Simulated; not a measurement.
# Si2TmPt2, PBE: a self-consistent calculation at fixed positions

Program: an electronic-structure code (development build), plane waves with its own PAW datasets. The cell is a known structure type with other elements put in, then strained and with its atoms displaced. It was generated, and needn't be a real material.

## Input

Lengths are in Å, energies in eV and positions fractional. Keys for the starting density, mixing and convergence are left out.

```yaml
crystal:
  lattice:
    - [-0.00083, 4.102475, -0.002368]
    - [4.09946, -0.00083, -0.007403]
    - [2.058299, 2.053696, -4.983107]
  atoms:
    - { symbol: Si, position: [0.320887, 0.374951, 0.25515] }
    - { symbol: Si, position: [0.660535, 0.625974, 0.714479] }
    - { symbol: Tm, position: [0.080423, 0.970643, 0.940193] }
    - { symbol: Pt, position: [0.717589, 0.266983, 0.50528] }
    - { symbol: Pt, position: [0.257387, 0.713838, 0.537025] }
kpoints:
  mp_grid: { grid: [5, 5, 4], shift: [0.5, 0.5, 0.0] }
magnetization:
  spin_polarized: false
scf:
  occupations: { method: fermi_dirac }
  lower_state_search: "off"
hamiltonian:
  pseudopotentials: { kind: paw }
  xc: pbe
basis:
  ecutwfc: 420
```

## Result

- Free energy: -39231.8087 eV per cell, -7846.3617 eV per atom (its zero depends on the PAW datasets)
- Energy extrapolated to zero smearing: -39231.6095 eV per cell
- Valence electrons: 67
- k-points at the start of the run: 51
- Spin: not polarised

Electrons near each atom are the smooth valence density's integral over a sphere (radii in Å: Si 1.40, Tm 1.40, Pt 1.40). The spheres may overlap, only waves up to 11 Å⁻¹ are summed, and the values aren't ionic charges.

| Atom | Electrons |
|---|---|
| Si 1 | 3.73 |
| Si 2 | 4.56 |
| Tm 3 | 21.01 |
| Pt 4 | 17.54 |
| Pt 5 | 17.55 |

Long-wave Fourier components of the smooth valence density, as its integral over the cell times exp(-iG·r), in electrons:

| h k l | d, Å | Re | Im |
|---|---|---|---|
| 0 0 1 | 4.978 | -11.6 | 11.1 |
| 0 1 1 | 3.796 | 14.5 | 9.13 |
| 1 0 1 | 3.795 | 20.5 | -3.09 |
| 1 0 0 | 3.792 | 10.6 | -8.99 |
| 0 1 0 | 3.786 | 10.5 | 3.03 |
| 1 -1 0 | 2.900 | -6.42 | -10.1 |
| 1 1 1 | 2.899 | -3.70 | 1.05 |
| 0 1 2 | 2.584 | 10.1 | 11.7 |
| 1 0 2 | 2.582 | 8.93 | 4.85 |
| 1 0 -1 | 2.579 | 10.7 | -11.0 |
| 0 1 -1 | 2.575 | 19.8 | -1.86 |
| 1 1 2 | 2.509 | 30.3 | 3.59 |
| 1 -1 -1 | 2.508 | 23.7 | -9.62 |
| 1 -1 1 | 2.504 | 29.9 | -6.15 |

This state isn't known to be the ground state.
